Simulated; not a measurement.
# Sb2Te2Pd2, HSE06: a self-consistent calculation at fixed positions

Program: an electronic-structure code (development build), plane waves with its own PAW datasets. The cell is a known structure type with other elements put in, at an estimated volume. It was generated, and needn't be a real material.

## Input

Lengths are in Å, energies in eV and positions fractional. Keys for the starting density, mixing and convergence are left out.

```yaml
crystal:
  lattice:
    - [6.8357647, 0.0, 0.0]
    - [0.36943835, 5.38652841, 3.55011825]
    - [-1.06388679, -0.91720247, 3.55011825]
  atoms:
    - { symbol: Sb, position: [0.75337, 0.51507, 0.61913], spin: 0.0 }
    - { symbol: Sb, position: [0.24663, 0.48493, 0.38087], spin: 0.0 }
    - { symbol: Te, position: [0.09445, 0.25352, 0.92048], spin: 0.0 }
    - { symbol: Te, position: [0.90555, 0.74648, 0.07952], spin: 0.0 }
    - { symbol: Pd, position: [0.63647, 0.20036, 0.21804], spin: 1.0 }
    - { symbol: Pd, position: [0.36353, 0.79964, 0.78196], spin: 1.0 }
kpoints:
  mp_grid: { grid: [2, 2, 3], shift: [0, 0, 0] }
magnetization:
  spin_polarized: true
scf:
  occupations: { method: fermi_dirac }
hamiltonian:
  pseudopotentials: { kind: paw }
  xc: hse06
basis:
  ecutwfc: 420
```

## Result

The hybrid ran on the mesh above. Its free energy and density were then corrected to a 3×3×5 mesh, by adding the change that a PBE run showed between the two meshes.

- Free energy: -40892.8967 eV per cell, -6815.4828 eV per atom (its zero depends on the PAW datasets)
- Valence electrons: 98
- k-points at the start of the run: 8
- Spin: collinear, with every site's spin moment under 0.01 μB

Electrons near each atom are the smooth valence density's integral over a sphere (radii in Å: Sb 1.40, Te 1.40, Pd 1.40). The spheres may overlap, only waves up to 11 Å⁻¹ are summed, and the values aren't ionic charges.

| Atom | Electrons |
|---|---|
| Sb 1 | 13.28 |
| Sb 2 | 13.28 |
| Te 3 | 14.33 |
| Te 4 | 14.33 |
| Pd 5 | 17.08 |
| Pd 6 | 17.08 |

Long-wave Fourier components of the smooth valence density, as its integral over the cell times exp(-iG·r), in electrons:

| h k l | d, Å | Re | Im |
|---|---|---|---|
| 1 0 0 | 6.489 | 2.32 | 0.00 |
| 0 1 0 | 6.103 | -16.3 | 0.00 |
| 1 1 0 | 4.826 | -1.43 | 0.00 |
| 1 -1 0 | 4.143 | -11.9 | 0.00 |
| 1 0 -1 | 3.550 | 0.15 | 0.00 |
| 0 1 1 | 3.550 | 0.16 | 0.00 |
| 0 0 1 | 3.469 | 9.23 | 0.00 |
| 1 -1 -1 | 3.466 | 9.21 | 0.00 |
| 2 0 0 | 3.244 | -14.8 | 0.00 |
| 2 1 0 | 3.064 | -23.7 | 0.00 |
| 0 2 0 | 3.052 | -20.7 | 0.00 |
| 1 2 0 | 2.939 | 11.3 | 0.00 |
| 1 1 1 | 2.852 | 32.0 | 0.00 |
| 2 0 -1 | 2.851 | 32.0 | 0.00 |

This state isn't known to be the ground state.
